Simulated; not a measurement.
# Ca2Ag2As2, PBE: a self-consistent calculation at fixed positions

Program: an electronic-structure code (development build), plane waves with its own PAW datasets. The cell is a known structure type with other elements put in, at an estimated volume. It was generated, and needn't be a real material.

## Input

Lengths are in Å, energies in eV and positions fractional. Keys for the starting density, mixing and convergence are left out.

```yaml
crystal:
  lattice:
    - [4.380977, 0.0, 0.0]
    - [-2.190488, 3.794038, 0.0]
    - [0.0, 0.0, 8.020022]
  atoms:
    - { symbol: Ca, position: [0.0, 0.0, 0.0] }
    - { symbol: Ca, position: [0.0, 0.0, 0.5] }
    - { symbol: Ag, position: [0.3333, 0.6667, 0.75] }
    - { symbol: Ag, position: [0.6666, 0.3333, 0.25] }
    - { symbol: As, position: [0.3333, 0.6667, 0.25] }
    - { symbol: As, position: [0.6666, 0.3333, 0.75] }
kpoints:
  mp_grid: { grid: [5, 5, 3], shift: [0.0, 0.0, 0.0] }
magnetization:
  spin_polarized: false
scf:
  occupations: { method: fermi_dirac }
  lower_state_search: "off"
hamiltonian:
  pseudopotentials: { kind: paw }
  xc: pbe
basis:
  ecutwfc: 420
```

## Result

- Free energy: -28531.4414 eV per cell, -4755.2402 eV per atom (its zero depends on the PAW datasets)
- Energy extrapolated to zero smearing: -28531.4293 eV per cell
- Valence electrons: 88
- k-points at the start of the run: 18
- Spin: not polarised

Electrons near each atom are the smooth valence density's integral over a sphere (radii in Å: Ca 1.40, Ag 1.40, As 1.40). The spheres may overlap, only waves up to 11 Å⁻¹ are summed, and the values aren't ionic charges.

| Atom | Electrons |
|---|---|
| Ca 1 | 8.40 |
| Ca 2 | 8.40 |
| Ag 3 | 18.26 |
| Ag 4 | 18.26 |
| As 5 | 14.22 |
| As 6 | 14.22 |

Long-wave Fourier components of the smooth valence density, as the integral over the cell of the density times exp(-iG·r), in electrons:

| h k l | d, Å | Re | Im |
|---|---|---|---|
| 0 0 2 | 4.010 | -39.8 | 0.00 |
| 0 1 0 | 3.794 | -12.9 | 0.00 |
| 1 0 0 | 3.794 | -12.9 | -0.01 |
| 1 -1 0 | 3.794 | -12.9 | -0.01 |
| 0 1 1 | 3.430 | -4.85 | 0.00 |
| 0 1 -1 | 3.430 | 4.85 | 0.00 |
| 1 0 1 | 3.430 | 4.85 | 0.00 |
| 1 0 -1 | 3.430 | -4.85 | 0.00 |
| 1 -1 1 | 3.430 | -4.85 | 0.00 |
| 1 -1 -1 | 3.430 | 4.85 | 0.00 |
| 0 1 2 | 2.756 | 31.6 | 0.00 |
| 0 1 -2 | 2.756 | 31.6 | 0.00 |
| 1 0 2 | 2.756 | 31.6 | 0.01 |
| 1 0 -2 | 2.756 | 31.6 | 0.01 |

This state isn't known to be the ground state.
